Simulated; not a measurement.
# Se4Si2, Hartree-Fock: a self-consistent calculation at fixed positions

Program: an electronic-structure code (development build), plane waves with its own PAW datasets. The cell is a known structure type with other elements put in, at an estimated volume. It was generated, and needn't be a real material.

## Input

Lengths are in Å, energies in eV and positions fractional. Keys for the starting density, mixing and convergence are left out.

```yaml
crystal:
  lattice:
    - [0.0, 0.0, 5.922626]
    - [5.09109, -2.967714, 2.961313]
    - [5.09109, 2.967714, -2.961313]
  atoms:
    - { symbol: Se, position: [0.2088, 0.9094, 0.327] }
    - { symbol: Se, position: [0.7912, 0.0906, 0.673] }
    - { symbol: Se, position: [0.2912, 0.327, 0.9094] }
    - { symbol: Se, position: [0.7088, 0.673, 0.0906] }
    - { symbol: Si, position: [0.25, 0.0, 0.0] }
    - { symbol: Si, position: [0.75, 0.0, 0.0] }
kpoints:
  mp_grid: { grid: [3, 2, 2], shift: [0, 0, 0] }
magnetization:
  spin_polarized: false
scf:
  occupations: { method: fermi_dirac }
hamiltonian:
  pseudopotentials: { kind: paw }
  xc: hf
basis:
  ecutwfc: 420
```

## Result

The hybrid ran on the mesh above. Its free energy and density were then corrected to a 4×4×4 mesh, by adding the change that a PBE run showed between the two meshes.

- Free energy: -22969.9446 eV per cell, -3828.3241 eV per atom (its zero depends on the PAW datasets)
- Valence electrons: 72
- k-points at the start of the run: 6
- Spin: not polarised

Electrons near each atom are the smooth valence density's integral over a sphere (radii in Å: Se 1.40, Si 1.40). The spheres may overlap, only waves up to 11 Å⁻¹ are summed, and the values aren't ionic charges.

| Atom | Electrons |
|---|---|
| Se 1 | 15.20 |
| Se 2 | 15.20 |
| Se 3 | 15.20 |
| Se 4 | 15.20 |
| Si 5 | 3.69 |
| Si 6 | 3.69 |

Long-wave Fourier components of the smooth valence density, as its integral over the cell times exp(-iG·r), in electrons:

| h k l | d, Å | Re | Im |
|---|---|---|---|
| 0 0 1 | 5.128 | 15.1 | 0.00 |
| 0 1 0 | 5.128 | 15.1 | 0.00 |
| 0 1 1 | 5.091 | 9.54 | 0.00 |
| 1 0 -2 | 3.236 | -44.0 | 0.00 |
| 1 1 1 | 3.236 | -44.0 | 0.00 |
| 1 2 0 | 3.236 | 44.0 | 0.00 |
| 1 -1 -1 | 3.236 | 44.0 | 0.00 |
| 0 1 -1 | 2.968 | -35.2 | 0.00 |
| 2 1 -1 | 2.961 | 41.9 | 0.00 |
| 0 1 2 | 2.946 | -5.14 | 0.00 |
| 0 2 1 | 2.946 | -5.14 | 0.00 |
| 1 0 1 | 2.567 | -13.3 | 0.00 |
| 1 1 -2 | 2.567 | -13.3 | 0.00 |
| 1 2 -1 | 2.567 | 13.3 | 0.00 |

This state isn't known to be the ground state.
